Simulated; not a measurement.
# ReO6Sr2Zn, a composed functional: a self-consistent calculation at fixed positions

Program: an electronic-structure code (development build), plane waves with its own PAW datasets. The cell is strained, with displaced atoms. It was generated, and needn't be a real material.

## Input

Lengths are in Å, energies in eV and positions fractional. Keys for the starting density, mixing and convergence are left out.

```yaml
crystal:
  lattice:
    - [0.001439, 5.571253, -0.002255]
    - [5.577624, 0.001439, -0.000905]
    - [2.79018, 2.787964, -4.001699]
  atoms:
    - { symbol: Re, position: [0.481763, 0.494292, 0.014865] }
    - { symbol: O, position: [0.250158, 0.26175, 0.493057] }
    - { symbol: O, position: [0.75473, 0.738043, 0.507559] }
    - { symbol: O, position: [0.234943, 0.316484, 0.987735] }
    - { symbol: O, position: [0.31338, 0.784671, 0.005443] }
    - { symbol: O, position: [0.789818, 0.704624, 0.003177] }
    - { symbol: O, position: [0.706685, 0.231909, 0.993362] }
    - { symbol: Sr, position: [0.726624, 0.243407, 0.498763] }
    - { symbol: Sr, position: [0.261713, 0.755582, 0.497358] }
    - { symbol: Zn, position: [0.014804, 0.003538, 0.008781] }
kpoints:
  mp_grid: { grid: [4, 4, 5], shift: [0.0, 0.0, 0.5] }
magnetization:
  spin_polarized: false
scf:
  occupations: { method: cold, width: 0.0132 }
  lower_state_search: "off"
hamiltonian:
  pseudopotentials: { kind: paw }
  xc: { exchange: r2scan, correlation: pbe }
basis:
  ecutwfc: 500
```

## Result

- Free energy: -24732.9762 eV per cell, -2473.2976 eV per atom (its zero depends on the PAW datasets)
- Energy extrapolated to zero smearing: -24732.9760 eV per cell
- Valence electrons: 83
- k-points at the start of the run: 42
- Spin: not polarised

Electrons near each atom are the smooth valence density's integral over a sphere (radii in Å: Re 1.40, O 0.95, Sr 1.40, Zn 1.40). The spheres may overlap, only waves up to 11 Å⁻¹ are summed, and the values aren't ionic charges.

| Atom | Electrons |
|---|---|
| Re 1 | 14.69 |
| O 2 | 5.78 |
| O 3 | 5.75 |
| O 4 | 5.87 |
| O 5 | 5.83 |
| O 6 | 5.74 |
| O 7 | 5.76 |
| Sr 8 | 8.05 |
| Sr 9 | 8.04 |
| Zn 10 | 11.64 |

Long-wave Fourier components of the smooth valence density, as its integral over the cell times exp(-iG·r), in electrons:

| h k l | d, Å | Re | Im |
|---|---|---|---|
| 0 1 1 | 4.576 | -2.20 | -0.12 |
| 0 1 0 | 4.575 | -3.23 | -0.35 |
| 1 0 1 | 4.574 | -1.90 | -1.41 |
| 1 0 0 | 4.570 | -4.00 | -1.97 |
| 0 0 1 | 4.000 | 17.7 | -1.27 |
| 1 1 1 | 3.943 | 16.3 | -1.63 |
| 1 -1 0 | 3.941 | 16.4 | -0.49 |
| 1 1 2 | 2.809 | 13.7 | -1.41 |
| 1 -1 1 | 2.808 | 14.1 | -0.43 |
| 1 1 0 | 2.807 | 14.2 | 1.03 |
| 1 -1 -1 | 2.807 | 14.4 | 1.26 |
| 0 2 1 | 2.789 | 17.7 | 0.70 |
| 2 0 1 | 2.786 | 17.6 | 1.33 |
| 0 1 2 | 2.406 | 1.52 | -0.10 |

This state isn't known to be the ground state.
